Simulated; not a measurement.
# F6PdHg, LDA with spin-orbit coupling: a self-consistent calculation at fixed positions

Program: an electronic-structure code (development build), plane waves with its own PAW datasets. The cell is a known structure type with other elements put in, then strained and with its atoms displaced. It was generated, and needn't be a real material.

## Input

Lengths are in Å, energies in eV and positions fractional. Keys for the starting density, mixing and convergence are left out.

```yaml
crystal:
  lattice:
    - [5.111255, -0.097778, 0.004398]
    - [-2.640306, 4.469404, 0.070752]
    - [0.06053, -2.868897, 4.514527]
  atoms:
    - { symbol: F, position: [0.235679, 0.86633, 0.833819] }
    - { symbol: F, position: [0.956329, 0.178421, 0.773485] }
    - { symbol: F, position: [0.600564, 0.517571, 0.781905] }
    - { symbol: F, position: [0.707156, 0.149163, 0.170972] }
    - { symbol: F, position: [0.05996, 0.829193, 0.216775] }
    - { symbol: F, position: [0.411933, 0.470328, 0.194744] }
    - { symbol: Pd, position: [0.997794, 0.022576, 0.006555], spin: 1, spin_axis: [0.01132, -0.53631, 0.84394] }
    - { symbol: Hg, position: [0.484945, 0.019523, 0.514612] }
kpoints:
  mp_grid: { grid: [4, 5, 4], shift: [0.0, 0.0, 0.0] }
magnetization:
  noncollinear: true
  spin_orbit: true
scf:
  occupations: { method: fermi_dirac }
hamiltonian:
  pseudopotentials: { kind: paw_fr }
  xc: lda
basis:
  ecutwfc: 420
```

## Result

- Free energy: -25163.2569 eV per cell, -3145.4071 eV per atom (its zero depends on the PAW datasets)
- Energy extrapolated to zero smearing: -25163.2563 eV per cell
- Valence electrons: 80
- k-points at the start of the run: 80
- Spin: spinor wavefunctions, with every site's spin moment under 0.01 μB

Electrons near each atom are the smooth valence density's integral over a sphere (radii in Å: F 0.96, Pd 1.40, Hg 1.40). The spheres may overlap, only waves up to 11 Å⁻¹ are summed, and the values aren't ionic charges.

| Atom | Electrons |
|---|---|
| F 1 | 6.71 |
| F 2 | 6.69 |
| F 3 | 6.67 |
| F 4 | 6.64 |
| F 5 | 6.67 |
| F 6 | 6.63 |
| Pd 7 | 18.26 |
| Hg 8 | 18.48 |

Long-wave Fourier components of the smooth valence density, as its integral over the cell times exp(-iG·r), in electrons:

| h k l | d, Å | Re | Im |
|---|---|---|---|
| 0 0 1 | 4.561 | 10.3 | 1.05 |
| 1 -1 0 | 4.291 | 1.65 | -4.42 |
| 1 0 0 | 4.169 | -1.05 | -1.61 |
| 0 1 -1 | 4.162 | -0.74 | -0.72 |
| 0 1 0 | 3.769 | 28.4 | -4.56 |
| 1 -1 1 | 3.733 | 24.6 | 3.46 |
| 1 0 -1 | 3.640 | 25.5 | 0.37 |
| 1 -1 -1 | 2.742 | 20.8 | 3.02 |
| 1 0 1 | 2.714 | 20.8 | 0.88 |
| 0 1 -2 | 2.661 | 26.5 | -0.32 |
| 1 -2 1 | 2.594 | 1.00 | 3.40 |
| 2 -1 0 | 2.554 | 9.01 | 3.75 |
| 1 1 -1 | 2.510 | 8.07 | 0.38 |
| 0 1 1 | 2.362 | 0.87 | 0.28 |

This state isn't known to be the ground state.
